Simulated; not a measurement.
# Yb2Ba3TeO5, r2SCAN: a self-consistent calculation at fixed positions

Program: an electronic-structure code (development build), plane waves with its own PAW datasets. The cell is disordered. It was generated, and needn't be a real material.

## Input

Lengths are in Å, energies in eV and positions fractional. Keys for the starting density, mixing and convergence are left out.

```yaml
crystal:
  lattice:
    - [5.66893, 0.032111, 0.319282]
    - [1.583192, 5.673765, 0.302666]
    - [-0.768836, -1.402729, 7.451302]
  atoms:
    - { symbol: Yb, position: [0.645579, 0.796097, 0.485521] }
    - { symbol: Yb, position: [0.870098, 0.845362, 0.118255] }
    - { symbol: Ba, position: [0.833505, 0.282249, 0.672578] }
    - { symbol: Ba, position: [0.34415, 0.241332, 0.008404] }
    - { symbol: Ba, position: [0.228365, 0.718867, 0.754694] }
    - { symbol: Te, position: [0.188426, 0.096289, 0.349915] }
    - { symbol: O, position: [0.074777, 0.798165, 0.427724] }
    - { symbol: O, position: [0.627191, 0.565782, 0.177764] }
    - { symbol: O, position: [0.873479, 0.312044, 0.099934] }
    - { symbol: O, position: [0.127902, 0.494315, 0.330678] }
    - { symbol: O, position: [0.834287, 0.372386, 0.336036] }
kpoints:
  mp_grid: { grid: [4, 3, 3], shift: [0.0, 0.5, 0.0] }
magnetization:
  spin_polarized: false
scf:
  occupations: { method: fermi_dirac }
  lower_state_search: standard
hamiltonian:
  pseudopotentials: { kind: paw }
  xc: r2scan
basis:
  ecutwfc: 500
```

## Result

- Free energy: -55332.4466 eV per cell, -5030.2224 eV per atom (its zero depends on the PAW datasets)
- Energy extrapolated to zero smearing: -55332.2634 eV per cell
- Valence electrons: 124
- k-points at the start of the run: 19
- Spin: not polarised

Electrons near each atom are the smooth valence density's integral over a sphere (radii in Å: Yb 1.40, Ba 1.40, Te 1.40, O 0.95). The spheres may overlap, only waves up to 11 Å⁻¹ are summed, and the values aren't ionic charges.

| Atom | Electrons |
|---|---|
| Yb 1 | 22.08 |
| Yb 2 | 22.01 |
| Ba 3 | 7.47 |
| Ba 4 | 7.44 |
| Ba 5 | 7.46 |
| Te 6 | 14.23 |
| O 7 | 5.58 |
| O 8 | 5.46 |
| O 9 | 5.46 |
| O 10 | 5.49 |
| O 11 | 5.52 |

Long-wave Fourier components of the smooth valence density, as its integral over the cell times exp(-iG·r), in electrons:

| h k l | d, Å | Re | Im |
|---|---|---|---|
| 0 0 1 | 7.530 | -13.4 | -35.0 |
| 0 1 0 | 5.607 | 11.5 | 21.1 |
| 1 0 0 | 5.457 | 18.6 | 19.1 |
| 0 1 -1 | 4.852 | -7.22 | -5.54 |
| 1 1 0 | 4.585 | -15.4 | -6.28 |
| 1 0 -1 | 4.428 | 0.77 | 15.3 |
| 1 0 1 | 4.409 | 16.6 | -13.6 |
| 0 1 1 | 4.211 | 0.73 | -16.1 |
| 1 1 -1 | 4.151 | 12.5 | 10.5 |
| 0 0 2 | 3.765 | 10.0 | -4.82 |
| 1 1 1 | 3.717 | 8.09 | 33.3 |
| 1 -1 0 | 3.467 | 23.4 | 2.73 |
| 0 1 -2 | 3.363 | 1.67 | 16.4 |
| 1 -1 1 | 3.260 | -1.56 | -32.8 |

This state isn't known to be the ground state.
